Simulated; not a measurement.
# Yb2Pd2As2, a composed functional: a self-consistent calculation at fixed positions

Program: an electronic-structure code (development build), plane waves with its own PAW datasets. The cell is a known structure type with other elements put in, at an estimated volume. It was generated, and needn't be a real material.

## Input

Lengths are in Å, energies in eV and positions fractional. Keys for the starting density, mixing and convergence are left out.

```yaml
crystal:
  lattice:
    - [2.10084627, 3.63877037, 0.0]
    - [-2.10084627, 3.63877037, 0.0]
    - [0.0, 0.0, 7.64516274]
  atoms:
    - { symbol: Yb, position: [0.0, 0.0, 0.5], spin: 1.0 }
    - { symbol: Yb, position: [0.0, 0.0, 0.0], spin: -1.0 }
    - { symbol: Pd, position: [0.6667, 0.6666, 0.75], spin: 1.0 }
    - { symbol: Pd, position: [0.3334, 0.3333, 0.25], spin: -1.0 }
    - { symbol: As, position: [0.3333, 0.3334, 0.75], spin: 0.0 }
    - { symbol: As, position: [0.6666, 0.6667, 0.25], spin: 0.0 }
kpoints:
  mp_grid: { grid: [5, 5, 3], shift: [0, 0, 0] }
magnetization:
  spin_polarized: true
scf:
  occupations: { method: methfessel_paxton, width: 0.0146 }
hamiltonian:
  pseudopotentials: { kind: paw }
  xc:
    exchange: pbe
    correlation: pbe
    exx: { coeff: 0.404, omega: 0.162 }
basis:
  ecutwfc: 420
```

## Result

- Free energy: -51264.3613 eV per cell, -8544.0602 eV per atom (its zero depends on the PAW datasets)
- Energy extrapolated to zero smearing: -51264.3613 eV per cell
- Valence electrons: 114
- k-points at the start of the run: 38
- Spin: collinear
- Total spin moment of the cell: about 0.2 μB

Electrons near each atom are the smooth valence density's integral over a sphere (radii in Å: Yb 1.40, Pd 1.40, As 1.40). The spheres may overlap, only waves up to 11 Å⁻¹ are summed, and the values aren't ionic charges. The spin moments are the program's own, from other spheres that don't overlap.

| Atom | Electrons | Spin moment, μB |
|---|---|---|
| Yb 1 | 21.71 | 1.04 |
| Yb 2 | 21.71 | -0.98 |
| Pd 3 | 17.71 | -0.01 |
| Pd 4 | 17.71 | -0.01 |
| As 5 | 14.46 | -0.01 |
| As 6 | 14.46 | -0.01 |

Long-wave Fourier components of the smooth valence density, as the integral over the cell of the density times exp(-iG·r), in electrons:

| h k l | d, Å | Re | Im |
|---|---|---|---|
| 0 0 2 | 3.823 | -13.9 | 0.00 |
| 0 1 0 | 3.639 | 11.1 | 0.00 |
| 1 0 0 | 3.639 | 11.1 | 0.00 |
| 1 1 0 | 3.639 | 11.1 | 0.00 |
| 0 1 1 | 3.286 | -3.22 | -0.01 |
| 0 1 -1 | 3.286 | 3.22 | 0.01 |
| 1 0 1 | 3.286 | -3.22 | 0.01 |
| 1 0 -1 | 3.286 | 3.22 | -0.01 |
| 1 1 1 | 3.286 | 3.22 | 0.00 |
| 1 1 -1 | 3.286 | -3.22 | 0.00 |
| 0 1 2 | 2.636 | 49.3 | 0.00 |
| 0 1 -2 | 2.636 | 49.3 | 0.00 |
| 1 0 2 | 2.636 | 49.3 | 0.00 |
| 1 0 -2 | 2.636 | 49.3 | 0.00 |

This state isn't known to be the ground state.
